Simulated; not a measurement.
# BrIr2Al9, a composed functional: a self-consistent calculation at fixed positions

Program: an electronic-structure code (development build), plane waves with its own PAW datasets. The cell is a known structure type with other elements put in, at an estimated volume. It was generated, and needn't be a real material.

## Input

Lengths are in Å, energies in eV and positions fractional. Keys for the starting density, mixing and convergence are left out.

```yaml
crystal:
  lattice:
    - [7.890148, 0.0, 0.0]
    - [-3.945074, 6.833068, 0.0]
    - [0.0, 0.0, 3.910463]
  atoms:
    - { symbol: Br, position: [0.0, 0.0, 0.0] }
    - { symbol: Ir, position: [0.3333, 0.6667, 0.0] }
    - { symbol: Ir, position: [0.6666, 0.3333, 0.0] }
    - { symbol: Al, position: [0.5, 0.0, 0.0] }
    - { symbol: Al, position: [0.5, 0.5, 0.0] }
    - { symbol: Al, position: [0.0, 0.5, 0.0] }
    - { symbol: Al, position: [0.21273, 0.42546, 0.5] }
    - { symbol: Al, position: [0.78727, 0.21273, 0.5] }
    - { symbol: Al, position: [0.57454, 0.78727, 0.5] }
    - { symbol: Al, position: [0.78727, 0.57454, 0.5] }
    - { symbol: Al, position: [0.21273, 0.78727, 0.5] }
    - { symbol: Al, position: [0.42546, 0.21273, 0.5] }
kpoints:
  mp_grid: { grid: [3, 3, 5], shift: [0.0, 0.0, 0.5] }
magnetization:
  spin_polarized: false
scf:
  occupations: { method: fermi_dirac }
  lower_state_search: "off"
hamiltonian:
  pseudopotentials: { kind: paw }
  xc: { exchange: pbe, correlation: lda }
basis:
  ecutwfc: 420
```

## Result

- Free energy: -31831.9655 eV per cell, -2652.6638 eV per atom (its zero depends on the PAW datasets)
- Energy extrapolated to zero smearing: -31831.8670 eV per cell
- Valence electrons: 68
- k-points at the start of the run: 12
- Spin: not polarised

Electrons near each atom are the smooth valence density's integral over a sphere (radii in Å: Br 1.40, Ir 1.40, Al 1.40). The spheres may overlap, only waves up to 11 Å⁻¹ are summed, and the values aren't ionic charges.

| Atom | Electrons |
|---|---|
| Br 1 | 6.03 |
| Ir 2 | 16.73 |
| Ir 3 | 16.73 |
| Al 4 | 2.78 |
| Al 5 | 2.78 |
| Al 6 | 2.78 |
| Al 7 | 2.25 |
| Al 8 | 2.25 |
| Al 9 | 2.25 |
| Al 10 | 2.25 |
| Al 11 | 2.26 |
| Al 12 | 2.26 |

Long-wave Fourier components of the smooth valence density, as its integral over the cell times exp(-iG·r), in electrons:

| h k l | d, Å | Re | Im |
|---|---|---|---|
| 1 0 0 | 6.833 | -13.4 | 0.00 |
| 1 -1 0 | 6.833 | -13.4 | 0.00 |
| 0 1 0 | 6.833 | -13.4 | 0.00 |
| 2 -1 0 | 3.945 | 27.4 | 0.02 |
| 1 1 0 | 3.945 | 27.4 | 0.01 |
| 1 -2 0 | 3.945 | 27.4 | 0.01 |
| 0 0 1 | 3.910 | 25.5 | 0.00 |
| 2 0 0 | 3.417 | -6.98 | -0.01 |
| 2 -2 0 | 3.417 | -6.98 | -0.01 |
| 0 2 0 | 3.417 | -6.99 | 0.00 |
| 1 0 1 | 3.394 | -7.76 | 0.00 |
| 1 0 -1 | 3.394 | -7.76 | 0.00 |
| 1 -1 1 | 3.394 | -7.76 | 0.00 |
| 1 -1 -1 | 3.394 | -7.76 | 0.00 |

This state isn't known to be the ground state.
